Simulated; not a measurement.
# Zr4C2S2, Hartree-Fock: a self-consistent calculation at fixed positions

Program: an electronic-structure code (development build), plane waves with its own PAW datasets. The cell matches entry 9008972 of the Crystallography Open Database, at 1.011 times its volume per atom.

## Input

Lengths are in Å, energies in eV and positions fractional. Keys for the starting density, mixing and convergence are left out.

```yaml
crystal:
  lattice:
    - [1.704174, 2.951714, 0.0]
    - [-1.704174, 2.951714, 0.0]
    - [0.0, 0.0, 12.154036]
  atoms:
    - { symbol: Zr, position: [0.33333, 0.33334, 0.099] }
    - { symbol: Zr, position: [0.66666, 0.66667, 0.599] }
    - { symbol: Zr, position: [0.33333, 0.33334, 0.401] }
    - { symbol: Zr, position: [0.66667, 0.66667, 0.901] }
    - { symbol: C, position: [0.0, 0.0, 0.0] }
    - { symbol: C, position: [0.0, 0.0, 0.5] }
    - { symbol: S, position: [0.66667, 0.66666, 0.25] }
    - { symbol: S, position: [0.33334, 0.33333, 0.75] }
kpoints:
  mp_grid: { grid: [4, 4, 1], shift: [0, 0, 0] }
magnetization:
  spin_polarized: false
scf:
  occupations: { method: cold, width: 0.0251 }
hamiltonian:
  pseudopotentials: { kind: paw }
  xc: hf
basis:
  ecutwfc: 420
```

## Result

The hybrid ran on the mesh above. Its free energy and density were then corrected to a 6×6×2 mesh, by adding the change that a PBE run showed between the two meshes.

- Free energy: -18824.6524 eV per cell, -2353.0816 eV per atom (its zero depends on the PAW datasets)
- Valence electrons: 68
- k-points at the start of the run: 4
- Spin: not polarised

Electrons near each atom are the smooth valence density's integral over a sphere (radii in Å: Zr 1.40, C 1.06, S 1.32). The spheres may overlap, only waves up to 11 Å⁻¹ are summed, and the values aren't ionic charges.

| Atom | Electrons |
|---|---|
| Zr 1 | 10.06 |
| Zr 2 | 10.06 |
| Zr 3 | 10.06 |
| Zr 4 | 10.06 |
| C 5 | 4.02 |
| C 6 | 4.02 |
| S 7 | 5.69 |
| S 8 | 5.69 |

Long-wave Fourier components of the smooth valence density, as its integral over the cell times exp(-iG·r), in electrons:

| h k l | d, Å | Re | Im |
|---|---|---|---|
| 0 0 2 | 6.077 | 10.1 | 0.00 |
| 0 0 4 | 3.038 | -7.94 | 0.00 |
| 0 1 0 | 2.952 | -9.04 | 0.00 |
| 1 0 0 | 2.952 | -9.04 | 0.00 |
| 1 1 0 | 2.952 | -9.04 | 0.00 |
| 0 1 1 | 2.868 | -6.77 | 0.00 |
| 0 1 -1 | 2.868 | 6.77 | 0.00 |
| 1 0 1 | 2.868 | -6.77 | 0.00 |
| 1 0 -1 | 2.868 | 6.77 | 0.00 |
| 1 1 1 | 2.868 | 6.77 | 0.00 |
| 1 1 -1 | 2.868 | -6.77 | 0.00 |
| 0 1 2 | 2.655 | 3.15 | 0.00 |
| 0 1 -2 | 2.655 | 3.15 | 0.00 |
| 1 0 2 | 2.655 | 3.15 | 0.00 |

This state isn't known to be the ground state.
